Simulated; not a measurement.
# Yb4Ge4Ir2, PBE: a self-consistent calculation at fixed positions

Program: an electronic-structure code (development build), plane waves with its own PAW datasets. The cell is strained, with displaced atoms. It was generated, and needn't be a real material.

## Input

Lengths are in Å, energies in eV and positions fractional. Keys for the starting density, mixing and convergence are left out.

```yaml
crystal:
  lattice:
    - [0.004386, 4.288979, 0.112591]
    - [5.359144, -2.139162, 0.031433]
    - [-0.784179, 1.90338, -9.358015]
  atoms:
    - { symbol: Yb, position: [0.155675, 0.235898, 0.874803] }
    - { symbol: Yb, position: [0.833227, 0.759124, 0.120537] }
    - { symbol: Ge, position: [0.355255, 0.257435, 0.539761] }
    - { symbol: Ge, position: [0.656076, 0.746513, 0.44937] }
    - { symbol: Ge, position: [0.489728, 0.827911, 0.872275] }
    - { symbol: Ge, position: [0.525655, 0.165674, 0.109221] }
    - { symbol: Ir, position: [0.272524, 0.887477, 0.340733] }
    - { symbol: Ir, position: [0.730627, 0.105608, 0.665611] }
    - { symbol: Yb, position: [0.003404, 0.689563, 0.673447] }
    - { symbol: Yb, position: [0.984939, 0.322228, 0.334584] }
kpoints:
  mp_grid: { grid: [5, 4, 2], shift: [0.5, 0.5, 0.5] }
magnetization:
  spin_polarized: false
scf:
  occupations: { method: fermi_dirac }
  lower_state_search: "off"
hamiltonian:
  pseudopotentials: { kind: paw }
  xc: pbe
basis:
  ecutwfc: 420
```

## Result

- Free energy: -96237.7525 eV per cell, -9623.7752 eV per atom (its zero depends on the PAW datasets)
- Energy extrapolated to zero smearing: -96237.4746 eV per cell
- Valence electrons: 186
- k-points at the start of the run: 20
- Spin: not polarised

Electrons near each atom are the smooth valence density's integral over a sphere (radii in Å: Yb 1.40, Ge 1.40, Ir 1.40). The spheres may overlap, only waves up to 11 Å⁻¹ are summed, and the values aren't ionic charges.

| Atom | Electrons |
|---|---|
| Yb 1 | 22.08 |
| Yb 2 | 22.04 |
| Ge 3 | 13.05 |
| Ge 4 | 13.10 |
| Ge 5 | 13.06 |
| Ge 6 | 12.95 |
| Ir 7 | 16.03 |
| Ir 8 | 16.04 |
| Yb 9 | 22.06 |
| Yb 10 | 22.07 |

Long-wave Fourier components of the smooth valence density, as its integral over the cell times exp(-iG·r), in electrons:

| h k l | d, Å | Re | Im |
|---|---|---|---|
| 0 0 1 | 9.391 | -12.2 | 1.65 |
| 0 1 0 | 5.335 | 19.5 | 1.39 |
| 0 1 -1 | 4.851 | 5.12 | -2.18 |
| 0 0 2 | 4.695 | -10.8 | 3.19 |
| 0 1 1 | 4.452 | 11.2 | 2.11 |
| 1 0 0 | 3.955 | 19.3 | 3.64 |
| 1 -1 0 | 3.902 | 3.51 | 0.41 |
| 1 -1 1 | 3.885 | 8.27 | 2.55 |
| 1 0 1 | 3.821 | 3.89 | 2.01 |
| 0 1 -2 | 3.713 | -21.4 | -2.25 |
| 1 0 -1 | 3.491 | -15.6 | 0.19 |
| 1 -1 -1 | 3.375 | 18.5 | -1.22 |
| 0 1 2 | 3.363 | 20.4 | -4.11 |
| 1 -1 2 | 3.342 | -22.0 | -3.15 |

This state isn't known to be the ground state.
